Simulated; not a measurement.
# Zr4N8, a composed functional: a self-consistent calculation at fixed positions

Program: an electronic-structure code (development build), plane waves with its own PAW datasets. The cell is a known structure type with other elements put in, then strained and with its atoms displaced. It was generated, and needn't be a real material.

## Input

Lengths are in Å, energies in eV and positions fractional. Keys for the starting density, mixing and convergence are left out.

```yaml
crystal:
  lattice:
    - [4.914528, 0.183696, -0.133785]
    - [-2.298179, 3.930917, 0.128289]
    - [-0.218516, 0.115795, 7.697874]
  atoms:
    - { symbol: Zr, position: [0.327122, 0.66305, 0.056192] }
    - { symbol: Zr, position: [0.65952, 0.327839, 0.556644] }
    - { symbol: Zr, position: [0.322415, 0.668464, 0.447232] }
    - { symbol: Zr, position: [0.668294, 0.333141, 0.94336] }
    - { symbol: "N", position: [0.833237, 0.65757, 0.251529] }
    - { symbol: "N", position: [0.165828, 0.820766, 0.746257] }
    - { symbol: "N", position: [0.328708, 0.162184, 0.254446] }
    - { symbol: "N", position: [0.168935, 0.346234, 0.743178] }
    - { symbol: "N", position: [0.843964, 0.179811, 0.241016] }
    - { symbol: "N", position: [0.664384, 0.83797, 0.74634] }
    - { symbol: "N", position: [0.002987, 0.004393, 0.999584] }
    - { symbol: "N", position: [0.995128, 1.7e-05, 0.49857] }
kpoints:
  mp_grid: { grid: [4, 5, 3], shift: [0.0, 0.5, 0.5] }
magnetization:
  spin_polarized: false
scf:
  occupations: { method: fermi_dirac, width: 0.0262 }
  lower_state_search: "off"
hamiltonian:
  pseudopotentials: { kind: paw }
  xc: { exchange: { slater: 0.72, rpw86: 0.28 }, correlation: lyp }
basis:
  ecutwfc: 420
```

## Result

- Free energy: -19309.7619 eV per cell, -1609.1468 eV per atom (its zero depends on the PAW datasets)
- Energy extrapolated to zero smearing: -19309.7484 eV per cell
- Valence electrons: 88
- k-points at the start of the run: 31
- Spin: not polarised

Electrons near each atom are the smooth valence density's integral over a sphere (radii in Å: Zr 1.40, N 1.02). The spheres may overlap, only waves up to 11 Å⁻¹ are summed, and the values aren't ionic charges.

| Atom | Electrons |
|---|---|
| Zr 1 | 9.95 |
| Zr 2 | 9.97 |
| Zr 3 | 9.98 |
| Zr 4 | 9.96 |
| N 5 | 4.33 |
| N 6 | 4.35 |
| N 7 | 4.37 |
| N 8 | 4.34 |
| N 9 | 4.34 |
| N 10 | 4.37 |
| N 11 | 4.33 |
| N 12 | 4.32 |

Long-wave Fourier components of the smooth valence density, as its integral over the cell times exp(-iG·r), in electrons:

| h k l | d, Å | Re | Im |
|---|---|---|---|
| 0 0 1 | 7.686 | -0.41 | 0.25 |
| 1 0 0 | 4.334 | -3.30 | -0.76 |
| 1 -1 0 | 4.042 | -5.11 | -0.02 |
| 0 1 0 | 4.012 | -4.17 | -0.26 |
| 0 0 2 | 3.843 | 7.51 | -1.00 |
| 1 0 -1 | 3.829 | 2.64 | 1.37 |
| 1 0 1 | 3.723 | -1.99 | -0.27 |
| 1 -1 -1 | 3.676 | -1.24 | 0.62 |
| 0 1 1 | 3.607 | 1.08 | -0.37 |
| 0 1 -1 | 3.509 | -1.58 | -0.26 |
| 1 -1 1 | 3.487 | 1.13 | 0.04 |
| 1 0 -2 | 2.923 | -5.33 | -0.32 |
| 1 -1 -2 | 2.879 | -6.10 | -0.20 |
| 1 0 2 | 2.830 | -5.17 | -0.19 |

This state isn't known to be the ground state.
